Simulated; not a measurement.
# Ir2LiO6Ag3F, a composed functional: a self-consistent calculation at fixed positions

Program: an electronic-structure code (development build), plane waves with its own PAW datasets. The cell is a crystal's, with a point defect. It was generated, and needn't be a real material.

## Input

Lengths are in Å, energies in eV and positions fractional. Keys for the starting density, mixing and convergence are left out.

```yaml
crystal:
  lattice:
    - [2.700855, 4.674809, 0.103865]
    - [2.636611, -4.63769, -0.01239]
    - [1.708714, -0.066761, -6.278493]
  atoms:
    - { symbol: Ir, position: [0.338177, 0.676556, 0.996197] }
    - { symbol: Ir, position: [0.648376, 0.337887, 0.988981] }
    - { symbol: Li, position: [0.010232, 0.996143, 0.003517] }
    - { symbol: O, position: [0.404122, 0.396385, 0.808947] }
    - { symbol: O, position: [0.592307, 0.593932, 0.188688] }
    - { symbol: O, position: [0.743496, 0.085463, 0.842196] }
    - { symbol: O, position: [0.924846, 0.262236, 0.163395] }
    - { symbol: O, position: [0.275717, 0.921074, 0.169123] }
    - { symbol: O, position: [0.076928, 0.737431, 0.837584] }
    - { symbol: Ag, position: [0.842957, 0.17092, 0.500593] }
    - { symbol: Ag, position: [0.145438, 0.837651, 0.501825] }
    - { symbol: Ag, position: [0.502317, 0.514905, 0.488862] }
    - { symbol: F, position: [0.842305, 0.846311, 0.728103] }
kpoints:
  mp_grid: { grid: [4, 4, 3], shift: [0.5, 0.0, 0.0] }
magnetization:
  spin_polarized: false
scf:
  occupations: { method: fermi_dirac }
  lower_state_search: "off"
hamiltonian:
  pseudopotentials: { kind: paw }
  xc: { exchange: pbe, correlation: pbe }
total_charge: 2
basis:
  ecutwfc: 420
```

## Result

- Free energy: -51069.8325 eV per cell, -3928.4487 eV per atom (its zero depends on the PAW datasets)
- Energy extrapolated to zero smearing: -51069.6610 eV per cell
- Valence electrons: 135
- k-points at the start of the run: 24
- Spin: not polarised

Electrons near each atom are the smooth valence density's integral over a sphere (radii in Å: Ir 1.40, Li 1.40, O 0.95, Ag 1.40, F 0.96). The spheres may overlap, only waves up to 11 Å⁻¹ are summed, and the values aren't ionic charges.

| Atom | Electrons |
|---|---|
| Ir 1 | 15.89 |
| Ir 2 | 15.90 |
| Li 3 | 3.41 |
| O 4 | 5.60 |
| O 5 | 5.60 |
| O 6 | 5.56 |
| O 7 | 5.50 |
| O 8 | 5.58 |
| O 9 | 5.59 |
| Ag 10 | 17.94 |
| Ag 11 | 17.97 |
| Ag 12 | 18.18 |
| F 13 | 6.72 |

Long-wave Fourier components of the smooth valence density, as its integral over the cell times exp(-iG·r), in electrons:

| h k l | d, Å | Re | Im |
|---|---|---|---|
| 0 0 1 | 6.305 | -4.39 | 6.66 |
| 1 -1 0 | 4.655 | -1.63 | -0.54 |
| 1 0 0 | 4.560 | -6.69 | 5.24 |
| 0 1 0 | 4.485 | -6.79 | 6.26 |
| 0 1 1 | 4.119 | -12.5 | 2.48 |
| 1 0 1 | 4.118 | -18.1 | 2.28 |
| 1 -1 -1 | 3.790 | -14.7 | -5.84 |
| 1 -1 1 | 3.701 | -12.3 | 3.49 |
| 1 0 -1 | 3.381 | -7.35 | -5.80 |
| 0 1 -1 | 3.318 | -4.63 | -4.82 |
| 0 0 2 | 3.153 | 40.8 | 1.91 |
| 0 1 2 | 2.906 | -6.50 | -6.13 |
| 1 0 2 | 2.885 | -7.44 | -6.83 |
| 2 -1 0 | 2.685 | -32.2 | 4.07 |

This state isn't known to be the ground state.
